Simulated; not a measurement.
# LuO6RuBa2, a composed functional: a self-consistent calculation at fixed positions

Program: an electronic-structure code (development build), plane waves with its own PAW datasets. The cell is strained, with displaced atoms. It was generated, and needn't be a real material.

## Input

Lengths are in Å, energies in eV and positions fractional. Keys for the starting density, mixing and convergence are left out.

```yaml
crystal:
  lattice:
    - [-0.03888, 4.242242, 4.048093]
    - [4.184731, -0.007327, 4.01654]
    - [4.033668, 4.059626, 0.143736]
  atoms:
    - { symbol: Lu, position: [0.985447, 0.024841, 0.986559] }
    - { symbol: O, position: [0.735749, 0.267641, 0.258757] }
    - { symbol: O, position: [0.239158, 0.771516, 0.271117] }
    - { symbol: O, position: [0.253795, 0.746088, 0.730059] }
    - { symbol: O, position: [0.715168, 0.252308, 0.731369] }
    - { symbol: O, position: [0.266263, 0.269479, 0.704804] }
    - { symbol: O, position: [0.734063, 0.754911, 0.263472] }
    - { symbol: Ru, position: [0.52132, 0.507193, 0.482028] }
    - { symbol: Ba, position: [0.238462, 0.253734, 0.257367] }
    - { symbol: Ba, position: [0.743858, 0.75751, 0.769919] }
kpoints:
  mp_grid: { grid: [2, 2, 3], shift: [0, 0, 0] }
magnetization:
  spin_polarized: false
scf:
  occupations: { method: fermi_dirac, width: 0.0815 }
hamiltonian:
  pseudopotentials: { kind: paw }
  xc:
    exchange: pbe
    correlation: pbe
    exx: { coeff: 0.457, omega: 0.206 }
basis:
  ecutwfc: 420
```

## Result

The hybrid ran on the mesh above. Its free energy and density were then corrected to a 4×4×4 mesh, by adding the change that a PBE run showed between the two meshes.

- Free energy: -35940.6668 eV per cell, -3594.0667 eV per atom (its zero depends on the PAW datasets)
- Valence electrons: 97
- k-points at the start of the run: 8
- Spin: not polarised

Electrons near each atom are the smooth valence density's integral over a sphere (radii in Å: Lu 1.40, O 0.95, Ru 1.40, Ba 1.40). The spheres may overlap, only waves up to 11 Å⁻¹ are summed, and the values aren't ionic charges.

| Atom | Electrons |
|---|---|
| Lu 1 | 23.38 |
| O 2 | 5.81 |
| O 3 | 5.73 |
| O 4 | 5.74 |
| O 5 | 5.83 |
| O 6 | 5.79 |
| O 7 | 5.85 |
| Ru 8 | 16.09 |
| Ba 9 | 7.39 |
| Ba 10 | 7.40 |

Long-wave Fourier components of the smooth valence density, as its integral over the cell times exp(-iG·r), in electrons:

| h k l | d, Å | Re | Im |
|---|---|---|---|
| 1 0 0 | 4.801 | 6.13 | 3.26 |
| 0 1 0 | 4.752 | 7.77 | -2.61 |
| 1 1 1 | 4.750 | 4.06 | 0.99 |
| 0 0 1 | 4.527 | 4.58 | 0.12 |
| 1 0 1 | 4.148 | 31.3 | 3.94 |
| 0 1 1 | 4.124 | 31.0 | 0.14 |
| 1 1 0 | 3.957 | 31.1 | -2.12 |
| 1 -1 0 | 2.995 | 23.9 | 2.03 |
| 2 1 1 | 2.928 | 24.0 | -1.43 |
| 1 2 1 | 2.898 | 22.9 | -3.44 |
| 1 1 2 | 2.859 | 23.3 | 1.32 |
| 1 0 -1 | 2.814 | 22.6 | 1.01 |
| 0 1 -1 | 2.802 | 22.3 | -3.66 |
| 2 0 1 | 2.547 | 8.56 | 5.95 |

This state isn't known to be the ground state.
